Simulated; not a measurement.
# Ga2ScGe2, PBE: a self-consistent calculation at fixed positions

Program: an electronic-structure code (development build), plane waves with its own PAW datasets. The cell is a known structure type with other elements put in, then strained and with its atoms displaced. It was generated, and needn't be a real material.

## Input

Lengths are in Å, energies in eV and positions fractional. Keys for the starting density, mixing and convergence are left out.

```yaml
crystal:
  lattice:
    - [4.316523, 0.030475, 0.032319]
    - [-2.131869, 3.581309, -0.135499]
    - [0.051392, -0.219124, 6.603775]
  atoms:
    - { symbol: Ga, position: [0.287403, 0.662636, 0.645792] }
    - { symbol: Ga, position: [0.66782, 0.325067, 0.37218] }
    - { symbol: Sc, position: [0.015183, 0.03919, 0.00238] }
    - { symbol: Ge, position: [0.353829, 0.699714, 0.240028] }
    - { symbol: Ge, position: [0.645159, 0.305096, 0.763662] }
kpoints:
  mp_grid: { grid: [5, 5, 3], shift: [0.0, 0.5, 0.5] }
magnetization:
  spin_polarized: false
scf:
  occupations: { method: fermi_dirac }
  lower_state_search: "off"
hamiltonian:
  pseudopotentials: { kind: paw }
  xc: pbe
basis:
  ecutwfc: 420
```

## Result

- Free energy: -18292.6857 eV per cell, -3658.5371 eV per atom (its zero depends on the PAW datasets)
- Energy extrapolated to zero smearing: -18292.6427 eV per cell
- Valence electrons: 65
- k-points at the start of the run: 38
- Spin: not polarised

Electrons near each atom are the smooth valence density's integral over a sphere (radii in Å: Ga 1.40, Sc 1.40, Ge 1.40). The spheres may overlap, only waves up to 11 Å⁻¹ are summed, and the values aren't ionic charges.

| Atom | Electrons |
|---|---|
| Ga 1 | 12.06 |
| Ga 2 | 12.05 |
| Sc 3 | 9.40 |
| Ge 4 | 13.06 |
| Ge 5 | 13.10 |

Long-wave Fourier components of the smooth valence density, as its integral over the cell times exp(-iG·r), in electrons:

| h k l | d, Å | Re | Im |
|---|---|---|---|
| 0 0 1 | 6.592 | -4.03 | 0.71 |
| 1 0 0 | 3.724 | -13.2 | -1.79 |
| 1 -1 0 | 3.675 | -17.2 | -0.39 |
| 0 1 0 | 3.590 | -9.65 | -2.04 |
| 0 0 2 | 3.296 | -16.2 | 0.58 |
| 1 -1 1 | 3.277 | 19.5 | 0.89 |
| 1 0 -1 | 3.272 | 13.2 | -2.06 |
| 0 1 -1 | 3.245 | 5.29 | 0.26 |
| 1 0 1 | 3.214 | 7.42 | 0.88 |
| 1 -1 -1 | 3.147 | 7.40 | 3.50 |
| 0 1 1 | 3.068 | 17.9 | -2.03 |
| 1 -1 2 | 2.514 | 30.9 | 0.43 |
| 0 1 -2 | 2.513 | -4.42 | -3.09 |
| 1 0 -2 | 2.494 | 33.0 | 3.96 |

This state isn't known to be the ground state.
